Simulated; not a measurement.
# Sr2, a composed functional: a self-consistent calculation at fixed positions

Program: an electronic-structure code (development build), plane waves with its own PAW datasets. The cell is a known structure type with other elements put in, then strained and with its atoms displaced. It was generated, and needn't be a real material.

## Input

Lengths are in Å, energies in eV and positions fractional. Keys for the starting density, mixing and convergence are left out.

```yaml
crystal:
  lattice:
    - [3.707742, -0.00041, -0.009737]
    - [-1.854226, 3.171338, -0.01868]
    - [-0.070588, -0.197123, 27.013348]
  atoms:
    - { symbol: Sr, position: [0.299831, 0.64985, 0.234964] }
    - { symbol: Sr, position: [0.795296, 0.399402, 0.754664] }
kpoints:
  mp_grid: { grid: [6, 6, 1], shift: [0.0, 0.0, 0.5] }
magnetization:
  spin_polarized: false
scf:
  occupations: { method: methfessel_paxton, width: 0.012 }
  lower_state_search: "off"
hamiltonian:
  pseudopotentials: { kind: paw }
  xc: { exchange: { b88: 0.46, pbe: 0.54 }, correlation: pbe }
basis:
  ecutwfc: 420
```

## Result

- Free energy: -7098.5751 eV per cell, -3549.2876 eV per atom (its zero depends on the PAW datasets)
- Energy extrapolated to zero smearing: -7098.5750 eV per cell
- Valence electrons: 20
- k-points at the start of the run: 20
- Spin: not polarised

Electrons near each atom are the smooth valence density's integral over a sphere (radii in Å: Sr 1.40). The spheres may overlap, only waves up to 11 Å⁻¹ are summed, and the values aren't ionic charges.

| Atom | Electrons |
|---|---|
| Sr 1 | 8.05 |
| Sr 2 | 8.05 |

Long-wave Fourier components of the smooth valence density, as its integral over the cell times exp(-iG·r), in electrons:

| h k l | d, Å | Re | Im |
|---|---|---|---|
| 0 0 1 | 27.011 | 1.22 | 0.04 |
| 0 0 2 | 13.505 | -18.8 | -1.23 |
| 0 0 3 | 9.004 | -3.29 | -0.32 |
| 0 0 4 | 6.753 | 15.9 | 2.09 |
| 0 0 5 | 5.402 | 4.56 | 0.75 |
| 0 0 6 | 4.502 | -12.6 | -2.49 |
| 0 0 7 | 3.859 | -5.05 | -1.17 |
| 0 0 8 | 3.376 | 9.37 | 2.50 |
| 1 -1 0 | 3.201 | -6.62 | 0.96 |
| 1 0 0 | 3.200 | -0.13 | 0.04 |
| 1 0 -1 | 3.183 | 8.99 | -3.10 |
| 1 -1 1 | 3.180 | 6.36 | -0.71 |
| 1 -1 -1 | 3.178 | -7.11 | 1.27 |
| 1 0 1 | 3.174 | -9.17 | 2.50 |

This state isn't known to be the ground state.
